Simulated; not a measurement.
# Dy2N4H8, a composed functional: a self-consistent calculation at fixed positions

Program: an electronic-structure code (development build), plane waves with its own PAW datasets. The cell is a known structure type with other elements put in, at an estimated volume. It was generated, and needn't be a real material.

## Input

Lengths are in Å, energies in eV and positions fractional. Keys for the starting density, mixing and convergence are left out.

```yaml
crystal:
  lattice:
    - [0.0, 5.340271, 0.0]
    - [5.340271, 0.0, 0.0]
    - [2.670135, 2.670135, -5.34419]
  atoms:
    - { symbol: Dy, position: [0.0, 0.0, 0.0] }
    - { symbol: Dy, position: [0.75, 0.25, 0.5] }
    - { symbol: "N", position: [0.24, 0.24, 0.52] }
    - { symbol: "N", position: [0.99, 0.49, 0.02] }
    - { symbol: "N", position: [0.51, 0.01, 0.98] }
    - { symbol: "N", position: [0.76, 0.76, 0.48] }
    - { symbol: H, position: [0.86, 0.7, 0.6] }
    - { symbol: H, position: [0.45, 0.79, 0.1] }
    - { symbol: H, position: [0.54, 0.7, 0.6] }
    - { symbol: H, position: [0.45, 0.11, 0.1] }
    - { symbol: H, position: [0.89, 0.55, 0.9] }
    - { symbol: H, position: [0.3, 0.14, 0.4] }
    - { symbol: H, position: [0.21, 0.55, 0.9] }
    - { symbol: H, position: [0.3, 0.46, 0.4] }
kpoints:
  mp_grid: { grid: [4, 4, 4], shift: [0.0, 0.0, 0.5] }
magnetization:
  spin_polarized: false
scf:
  occupations: { method: fermi_dirac }
  lower_state_search: standard
hamiltonian:
  pseudopotentials: { kind: paw }
  xc: { exchange: r2scan, correlation: pbesol }
basis:
  ecutwfc: 500
```

## Result

- Free energy: -22930.6641 eV per cell, -1637.9046 eV per atom (its zero depends on the PAW datasets)
- Energy extrapolated to zero smearing: -22930.2979 eV per cell
- Valence electrons: 68
- k-points at the start of the run: 32 (the crystal's symmetry wasn't imposed)
- Spin: not polarised

Electrons near each atom are the smooth valence density's integral over a sphere (radii in Å: Dy 1.40, N 1.02, H 0.66). The spheres may overlap, only waves up to 11 Å⁻¹ are summed, and the values aren't ionic charges.

| Atom | Electrons |
|---|---|
| Dy 1 | 17.79 |
| Dy 2 | 17.79 |
| N 3 | 5.18 |
| N 4 | 5.18 |
| N 5 | 5.18 |
| N 6 | 5.18 |
| H 7 | 0.89 |
| H 8 | 0.89 |
| H 9 | 0.89 |
| H 10 | 0.89 |
| H 11 | 0.89 |
| H 12 | 0.89 |
| H 13 | 0.89 |
| H 14 | 0.89 |

Long-wave Fourier components of the smooth valence density, as its integral over the cell times exp(-iG·r), in electrons:

| h k l | d, Å | Re | Im |
|---|---|---|---|
| 0 1 0 | 4.777 | 15.4 | -15.4 |
| 1 0 0 | 4.777 | 15.4 | 15.4 |
| 0 1 1 | 4.777 | 15.4 | 15.4 |
| 1 0 1 | 4.777 | 15.4 | -15.4 |
| 1 1 0 | 3.084 | 9.55 | 0.00 |
| 1 -1 1 | 3.084 | 9.56 | 0.00 |
| 1 -1 -1 | 3.084 | 9.54 | 0.00 |
| 1 1 2 | 3.084 | 9.55 | 0.00 |
| 0 1 -1 | 2.964 | 12.4 | 12.4 |
| 1 0 -1 | 2.964 | 12.4 | -12.4 |
| 0 1 2 | 2.964 | 12.4 | -12.4 |
| 1 0 2 | 2.964 | 12.4 | 12.4 |
| 0 0 2 | 2.672 | 37.0 | 0.00 |
| 0 2 1 | 2.670 | 37.4 | 0.00 |

This state isn't known to be the ground state.
